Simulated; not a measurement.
# Ba6B2P4, PBE: a self-consistent calculation at fixed positions

Program: an electronic-structure code (development build), plane waves with its own PAW datasets. The cell is a known structure type with other elements put in, at an estimated volume. It was generated, and needn't be a real material.

## Input

Lengths are in Å, energies in eV and positions fractional. Keys for the starting density, mixing and convergence are left out.

```yaml
crystal:
  lattice:
    - [4.614173, 4.538728, 0.0]
    - [4.614173, -4.538728, 0.0]
    - [3.129318, 0.0, -8.706311]
  atoms:
    - { symbol: Ba, position: [0.34005, 0.65995, 0.75] }
    - { symbol: Ba, position: [0.65995, 0.34005, 0.25] }
    - { symbol: Ba, position: [0.15518, 0.25536, 0.51929] }
    - { symbol: Ba, position: [0.74464, 0.84482, 0.98071] }
    - { symbol: Ba, position: [0.84482, 0.74464, 0.48071] }
    - { symbol: Ba, position: [0.25536, 0.15518, 0.01929] }
    - { symbol: B, position: [0.71279, 0.28721, 0.75] }
    - { symbol: B, position: [0.28721, 0.71279, 0.25] }
    - { symbol: P, position: [0.59779, 0.16659, 0.64824] }
    - { symbol: P, position: [0.83341, 0.40221, 0.85176] }
    - { symbol: P, position: [0.40221, 0.83341, 0.35176] }
    - { symbol: P, position: [0.16659, 0.59779, 0.14824] }
kpoints:
  mp_grid: { grid: [3, 3, 2], shift: [0.5, 0.5, 0.0] }
magnetization:
  spin_polarized: false
scf:
  occupations: { method: cold, width: 0.0545 }
  lower_state_search: "off"
hamiltonian:
  pseudopotentials: { kind: paw }
  xc: pbe
basis:
  ecutwfc: 420
```

## Result

- Free energy: -39036.5572 eV per cell, -3253.0464 eV per atom (its zero depends on the PAW datasets)
- Energy extrapolated to zero smearing: -39036.5546 eV per cell
- Valence electrons: 86
- k-points at the start of the run: 8
- Spin: not polarised

Electrons near each atom are the smooth valence density's integral over a sphere (radii in Å: Ba 1.40, B 1.15, P 1.39). The spheres may overlap, only waves up to 11 Å⁻¹ are summed, and the values aren't ionic charges.

| Atom | Electrons |
|---|---|
| Ba 1 | 7.38 |
| Ba 2 | 7.38 |
| Ba 3 | 7.39 |
| Ba 4 | 7.39 |
| Ba 5 | 7.39 |
| Ba 6 | 7.39 |
| B 7 | 3.52 |
| B 8 | 3.52 |
| P 9 | 4.83 |
| P 10 | 4.83 |
| P 11 | 4.83 |
| P 12 | 4.83 |

Long-wave Fourier components of the smooth valence density, as its integral over the cell times exp(-iG·r), in electrons:

| h k l | d, Å | Re | Im |
|---|---|---|---|
| 0 1 0 | 6.275 | -3.77 | 0.00 |
| 1 0 0 | 6.275 | -3.77 | 0.00 |
| 0 1 1 | 5.808 | 4.43 | 0.00 |
| 1 0 1 | 5.808 | -4.43 | 0.00 |
| 0 1 -1 | 4.587 | -0.39 | 0.00 |
| 1 0 -1 | 4.587 | 0.39 | 0.00 |
| 1 -1 0 | 4.539 | -1.74 | 0.00 |
| 0 0 2 | 4.353 | 2.60 | 0.00 |
| 1 1 0 | 4.342 | -2.33 | 0.00 |
| 0 1 2 | 4.073 | 6.16 | 0.00 |
| 1 0 2 | 4.073 | 6.16 | 0.00 |
| 1 -1 1 | 4.025 | -5.05 | 0.00 |
| 1 -1 -1 | 4.025 | 5.05 | 0.00 |
| 1 1 2 | 3.779 | -21.2 | 0.00 |

This state isn't known to be the ground state.
